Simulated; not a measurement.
# Ga2YbRh2, PBE: a self-consistent calculation at fixed positions

Program: an electronic-structure code (development build), plane waves with its own PAW datasets. The cell is a known structure type with other elements put in, then strained and with its atoms displaced. It was generated, and needn't be a real material.

## Input

Lengths are in Å, energies in eV and positions fractional. Keys for the starting density, mixing and convergence are left out.

```yaml
crystal:
  lattice:
    - [0.003001, 4.150797, -0.070508]
    - [4.138517, 0.003001, 0.016639]
    - [2.050145, 2.164252, -5.015306]
  atoms:
    - { symbol: Ga, position: [0.39564, 0.366421, 0.233875] }
    - { symbol: Ga, position: [0.58627, 0.633591, 0.76212] }
    - { symbol: Yb, position: [0.015805, 0.002933, 0.976199] }
    - { symbol: Rh, position: [0.754367, 0.209755, 0.523516] }
    - { symbol: Rh, position: [0.248418, 0.754513, 0.505977] }
kpoints:
  mp_grid: { grid: [5, 5, 4], shift: [0.0, 0.0, 0.5] }
magnetization:
  spin_polarized: false
scf:
  occupations: { method: cold, width: 0.1039 }
  lower_state_search: "off"
hamiltonian:
  pseudopotentials: { kind: paw }
  xc: pbe
basis:
  ecutwfc: 420
```

## Result

- Free energy: -34169.7172 eV per cell, -6833.9434 eV per atom (its zero depends on the PAW datasets)
- Energy extrapolated to zero smearing: -34169.7665 eV per cell
- Valence electrons: 84
- k-points at the start of the run: 50
- Spin: not polarised

Electrons near each atom are the smooth valence density's integral over a sphere (radii in Å: Ga 1.40, Yb 1.40, Rh 1.40). The spheres may overlap, only waves up to 11 Å⁻¹ are summed, and the values aren't ionic charges.

| Atom | Electrons |
|---|---|
| Ga 1 | 12.46 |
| Ga 2 | 12.76 |
| Yb 3 | 22.06 |
| Rh 4 | 16.48 |
| Rh 5 | 16.47 |

Long-wave Fourier components of the smooth valence density, as its integral over the cell times exp(-iG·r), in electrons:

| h k l | d, Å | Re | Im |
|---|---|---|---|
| 0 0 1 | 4.986 | -6.25 | 5.73 |
| 1 0 1 | 3.878 | 3.79 | 0.22 |
| 0 1 0 | 3.833 | 8.52 | 0.07 |
| 0 1 1 | 3.811 | -0.11 | 2.18 |
| 1 0 0 | 3.785 | 2.08 | -2.80 |
| 1 1 1 | 2.932 | 13.1 | 1.54 |
| 1 -1 0 | 2.928 | 13.0 | 2.21 |
| 1 0 2 | 2.639 | 29.2 | 3.50 |
| 0 1 -1 | 2.602 | 22.6 | -3.39 |
| 0 1 2 | 2.581 | 23.6 | 4.29 |
| 1 -1 1 | 2.558 | 29.8 | -3.00 |
| 1 0 -1 | 2.551 | 23.0 | -3.22 |
| 1 1 2 | 2.549 | 33.5 | 1.21 |
| 1 1 0 | 2.507 | 34.3 | 0.27 |

This state isn't known to be the ground state.
